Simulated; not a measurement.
# VZn3, PBE: a self-consistent calculation at fixed positions

Program: an electronic-structure code (development build), plane waves with its own PAW datasets. The cell is strained, with displaced atoms. It was generated, and needn't be a real material.

## Input

Lengths are in Å, energies in eV and positions fractional. Keys for the starting density, mixing and convergence are left out.

```yaml
crystal:
  lattice:
    - [3.705412, 0.039286, 0.005129]
    - [0.039286, 3.73198, -0.013293]
    - [0.005129, -0.013293, 4.095501]
  atoms:
    - { symbol: V, position: [0.991886, 0.992621, 0.98011] }
    - { symbol: Zn, position: [0.031702, 0.491391, 0.505458] }
    - { symbol: Zn, position: [0.519086, 0.003138, 0.462425] }
    - { symbol: Zn, position: [0.506867, 0.519525, 0.018308] }
kpoints:
  mp_grid: { grid: [5, 5, 5], shift: [0.0, 0.5, 0.0] }
magnetization:
  spin_polarized: false
scf:
  occupations: { method: cold, width: 0.0289 }
  lower_state_search: "off"
hamiltonian:
  pseudopotentials: { kind: paw }
  xc: pbe
basis:
  ecutwfc: 420
```

## Result

- Free energy: -12869.4305 eV per cell, -3217.3576 eV per atom (its zero depends on the PAW datasets)
- Energy extrapolated to zero smearing: -12869.4304 eV per cell
- Valence electrons: 49
- k-points at the start of the run: 63
- Spin: not polarised

Electrons near each atom are the smooth valence density's integral over a sphere (radii in Å: V 1.40, Zn 1.40). The spheres may overlap, only waves up to 11 Å⁻¹ are summed, and the values aren't ionic charges.

| Atom | Electrons |
|---|---|
| V 1 | 12.10 |
| Zn 2 | 11.51 |
| Zn 3 | 11.54 |
| Zn 4 | 11.56 |

Long-wave Fourier components of the smooth valence density, as the integral over the cell of the density times exp(-iG·r), in electrons:

| h k l | d, Å | Re | Im |
|---|---|---|---|
| 0 0 1 | 4.095 | 0.49 | -1.81 |
| 0 1 0 | 3.731 | 0.27 | 0.91 |
| 1 0 0 | 3.705 | 0.07 | 0.17 |
| 0 1 -1 | 2.768 | -0.07 | 2.22 |
| 1 0 1 | 2.751 | -0.14 | 5.42 |
| 0 1 1 | 2.749 | 0.01 | 1.65 |
| 1 0 -1 | 2.744 | -0.69 | -2.62 |
| 1 1 0 | 2.657 | -0.34 | 1.67 |
| 1 -1 0 | 2.602 | -0.14 | 3.37 |
| 1 1 -1 | 2.232 | 26.6 | -3.84 |
| 1 1 1 | 2.226 | 26.5 | -1.08 |
| 1 -1 1 | 2.203 | 26.4 | -0.45 |
| 1 -1 -1 | 2.189 | 26.0 | -3.16 |
| 0 0 2 | 2.048 | 24.2 | 2.45 |

This state isn't known to be the ground state.
